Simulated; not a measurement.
# Rh3EuB, PBE +U: a self-consistent calculation at fixed positions

Program: an electronic-structure code (development build), plane waves with its own PAW datasets. The cell matches entry 1511116 of the Crystallography Open Database, at 0.961 times its volume per atom.

## Input

Lengths are in Å, energies in eV and positions fractional. Keys for the starting density, mixing and convergence are left out.

```yaml
crystal:
  lattice:
    - [4.13344007, 0.0, 0.0]
    - [0.0, 4.13344007, 0.0]
    - [0.0, 0.0, 4.13344007]
  atoms:
    - { symbol: Rh, position: [0.0, 0.5, 0.5] }
    - { symbol: Rh, position: [0.5, 0.0, 0.5] }
    - { symbol: Rh, position: [0.5, 0.5, 0.0] }
    - { symbol: Eu, position: [0.0, 0.0, 0.0] }
    - { symbol: B, position: [0.5, 0.5, 0.5] }
kpoints:
  mp_grid: { grid: [4, 4, 4], shift: [0.5, 0.5, 0.5] }
magnetization:
  spin_polarized: true
scf:
  occupations: { method: cold, width: 0.0789 }
hamiltonian:
  pseudopotentials: { kind: paw }
  xc: pbe
  hubbard:
    projectors: all-electron-ortho-atomic
    sites:
      - { species: Eu, l: f, u_eff: 2.89 }
      - { species: Rh, l: d, u_eff: 3.78 }
basis:
  ecutwfc: 420
```

## Result

- Free energy: -28125.1722 eV per cell, -5625.0344 eV per atom (its zero depends on the PAW datasets)
- Energy extrapolated to zero smearing: -28125.1700 eV per cell
- Valence electrons: 71
- k-points at the start of the run: 32 (the crystal's symmetry wasn't imposed)
- Spin: collinear
- Total spin moment of the cell: about -5.2 μB

Electrons near each atom are the smooth valence density's integral over a sphere (radii in Å: Rh 1.40, Eu 1.40, B 1.15). The spheres may overlap, only waves up to 11 Å⁻¹ are summed, and the values aren't ionic charges. The spin moments are the program's own, from other spheres that don't overlap.

| Atom | Electrons | Spin moment, μB |
|---|---|---|
| Rh 1 | 16.64 | 0.41 |
| Rh 2 | 16.64 | 0.43 |
| Rh 3 | 16.64 | 0.41 |
| Eu 4 | 14.91 | -6.35 |
| B 5 | 3.51 | -0.07 |

Long-wave Fourier components of the smooth valence density, as its integral over the cell times exp(-iG·r), in electrons:

| h k l | d, Å | Re | Im |
|---|---|---|---|
| 0 0 1 | 4.133 | -2.99 | 0.00 |
| 0 1 0 | 4.133 | -2.99 | 0.00 |
| 1 0 0 | 4.133 | -2.99 | 0.00 |
| 0 1 1 | 2.923 | 0.09 | 0.00 |
| 0 1 -1 | 2.923 | 0.09 | 0.00 |
| 1 0 1 | 2.923 | 0.10 | 0.00 |
| 1 0 -1 | 2.923 | 0.10 | 0.00 |
| 1 1 0 | 2.923 | 0.09 | 0.00 |
| 1 -1 0 | 2.923 | 0.09 | 0.00 |
| 1 1 1 | 2.386 | 32.2 | 0.00 |
| 1 1 -1 | 2.386 | 32.2 | 0.00 |
| 1 -1 1 | 2.386 | 32.2 | 0.00 |
| 1 -1 -1 | 2.386 | 32.2 | 0.00 |
| 0 0 2 | 2.067 | 27.8 | 0.00 |

This state isn't known to be the ground state.
